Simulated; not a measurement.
# K2NaAlI6, a composed functional: a self-consistent calculation at fixed positions

Program: an electronic-structure code (development build), plane waves with its own PAW datasets. The cell is a slab in vacuum. It was generated, and needn't be a real material.

## Input

Lengths are in Å, energies in eV and positions fractional. Keys for the starting density, mixing and convergence are left out.

```yaml
crystal:
  lattice:
    - [7.567172, 0.0, 0.0]
    - [3.724586, -6.378469, 0.0]
    - [0.0, 0.0, 21.66209382]
  atoms:
    - { symbol: K, position: [0.539703, 0.530047, 0.60760949] }
    - { symbol: K, position: [0.873872, 0.85495, 0.46695193] }
    - { symbol: Na, position: [0.547624, 0.53059, 0.39239051] }
    - { symbol: Al, position: [0.19172, 0.208517, 0.53467788] }
    - { symbol: I, position: [0.505482, 0.052605, 0.60111531] }
    - { symbol: I, position: [0.050356, 0.491134, 0.59783727] }
    - { symbol: I, position: [0.906223, 0.352445, 0.47236989] }
    - { symbol: I, position: [0.362838, 0.904012, 0.47389945] }
    - { symbol: I, position: [0.345216, 0.358615, 0.47193056] }
    - { symbol: I, position: [0.060136, 0.045009, 0.59943685] }
kpoints:
  mp_grid: { grid: [3, 3, 1], shift: [0.5, 0.0, 0.0] }
magnetization:
  spin_polarized: false
scf:
  occupations: { method: fermi_dirac }
  lower_state_search: "off"
hamiltonian:
  pseudopotentials: { kind: paw }
  xc:
    exchange: { pbe: { weight: 1.0, kappa: 0.493, mu: 0.2536 } }
    correlation: { pbe: { weight: 1.0, beta: 0.0498 } }
efield:
  axis: 3
  dipole_correction: true
  amplitude: -0.129
basis:
  ecutwfc: 420
```

## Result

- Free energy: -50346.7766 eV per cell, -5034.6777 eV per atom (its zero depends on the PAW datasets)
- Energy extrapolated to zero smearing: -50346.7754 eV per cell
- Valence electrons: 132
- k-points at the start of the run: 5
- Spin: not polarised

Electrons near each atom are the smooth valence density's integral over a sphere (radii in Å: K 1.40, Na 1.40, Al 1.40, I 1.40). The spheres may overlap, only waves up to 11 Å⁻¹ are summed, and the values aren't ionic charges.

| Atom | Electrons |
|---|---|
| K 1 | 7.79 |
| K 2 | 7.80 |
| Na 3 | 8.23 |
| Al 4 | 3.59 |
| I 5 | 15.25 |
| I 6 | 15.36 |
| I 7 | 15.35 |
| I 8 | 15.33 |
| I 9 | 15.31 |
| I 10 | 15.30 |

Long-wave Fourier components of the smooth valence density, as its integral over the cell times exp(-iG·r), in electrons:

| h k l | d, Å | Re | Im |
|---|---|---|---|
| 0 0 1 | 21.662 | -116 | 19.9 |
| 0 0 2 | 10.831 | 75.3 | -27.5 |
| 0 0 3 | 7.221 | -27.5 | 17.6 |
| 1 0 0 | 6.535 | -1.44 | -17.6 |
| 1 1 0 | 6.482 | -12.2 | -16.2 |
| 0 1 0 | 6.378 | -2.53 | -18.1 |
| 1 0 1 | 6.256 | 5.38 | 24.0 |
| 1 0 -1 | 6.256 | -4.11 | 8.58 |
| 1 1 1 | 6.210 | 10.5 | 5.62 |
| 1 1 -1 | 6.210 | 12.9 | 23.3 |
| 0 1 1 | 6.119 | 6.73 | 25.3 |
| 0 1 -1 | 6.119 | -2.66 | 7.53 |
| 1 0 2 | 5.595 | -5.81 | -25.2 |
| 1 0 -2 | 5.595 | 8.30 | -0.45 |

This state isn't known to be the ground state.
